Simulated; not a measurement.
# Te4Au2I2, r2SCAN: a self-consistent calculation at fixed positions

Program: an electronic-structure code (development build), plane waves with its own PAW datasets. The cell is a slab in vacuum. It was generated, and needn't be a real material.

## Input

Lengths are in Å, energies in eV and positions fractional. Keys for the starting density, mixing and convergence are left out.

```yaml
crystal:
  lattice:
    - [12.528605, 0.0, 0.0]
    - [-0.098784, -4.105872, 0.0]
    - [0.0, 0.0, 21.46385044]
  atoms:
    - { symbol: Te, position: [0.069971, 0.504855, 0.60398531] }
    - { symbol: Te, position: [0.383672, 0.448395, 0.58605833] }
    - { symbol: Te, position: [0.902585, 0.446062, 0.52361206] }
    - { symbol: Te, position: [0.560898, 0.418251, 0.50886049] }
    - { symbol: Au, position: [0.994534, 0.972075, 0.44532346] }
    - { symbol: Au, position: [0.494538, 0.000558, 0.43794768] }
    - { symbol: I, position: [0.239613, 0.01709, 0.48726296] }
    - { symbol: I, position: [0.764131, 0.017483, 0.39601469] }
kpoints:
  mp_grid: { grid: [2, 5, 1], shift: [0.5, 0.5, 0.0] }
magnetization:
  spin_polarized: false
scf:
  occupations: { method: fermi_dirac }
  lower_state_search: "off"
hamiltonian:
  pseudopotentials: { kind: paw }
  xc: r2scan
efield:
  axis: 3
  dipole_correction: true
basis:
  ecutwfc: 500
```

## Result

- Free energy: -69358.3287 eV per cell, -8669.7911 eV per atom (its zero depends on the PAW datasets)
- Energy extrapolated to zero smearing: -69358.2084 eV per cell
- Valence electrons: 136
- k-points at the start of the run: 5
- Spin: not polarised

Electrons near each atom are the smooth valence density's integral over a sphere (radii in Å: Te 1.40, Au 1.40, I 1.40). The spheres may overlap, only waves up to 11 Å⁻¹ are summed, and the values aren't ionic charges.

| Atom | Electrons |
|---|---|
| Te 1 | 13.94 |
| Te 2 | 13.91 |
| Te 3 | 13.93 |
| Te 4 | 14.07 |
| Au 5 | 17.62 |
| Au 6 | 17.80 |
| I 7 | 14.96 |
| I 8 | 15.00 |

Long-wave Fourier components of the smooth valence density, as its integral over the cell times exp(-iG·r), in electrons:

| h k l | d, Å | Re | Im |
|---|---|---|---|
| 0 0 1 | 21.464 | -123 | -4.12 |
| 1 0 0 | 12.525 | 3.40 | -2.20 |
| 1 0 1 | 10.818 | 14.1 | 6.24 |
| 1 0 -1 | 10.818 | -18.1 | -0.58 |
| 0 0 2 | 10.732 | 87.9 | 8.39 |
| 1 0 2 | 8.149 | -25.4 | -9.06 |
| 1 0 -2 | 8.149 | 22.9 | 0.68 |
| 0 0 3 | 7.155 | -45.5 | -12.6 |
| 2 0 0 | 6.263 | 29.1 | 9.52 |
| 1 0 3 | 6.213 | 24.7 | 8.79 |
| 1 0 -3 | 6.213 | -16.4 | 1.48 |
| 2 0 1 | 6.012 | -27.3 | -3.27 |
| 2 0 -1 | 6.012 | -27.8 | -14.4 |
| 2 0 2 | 5.409 | 23.7 | 0.52 |

This state isn't known to be the ground state.
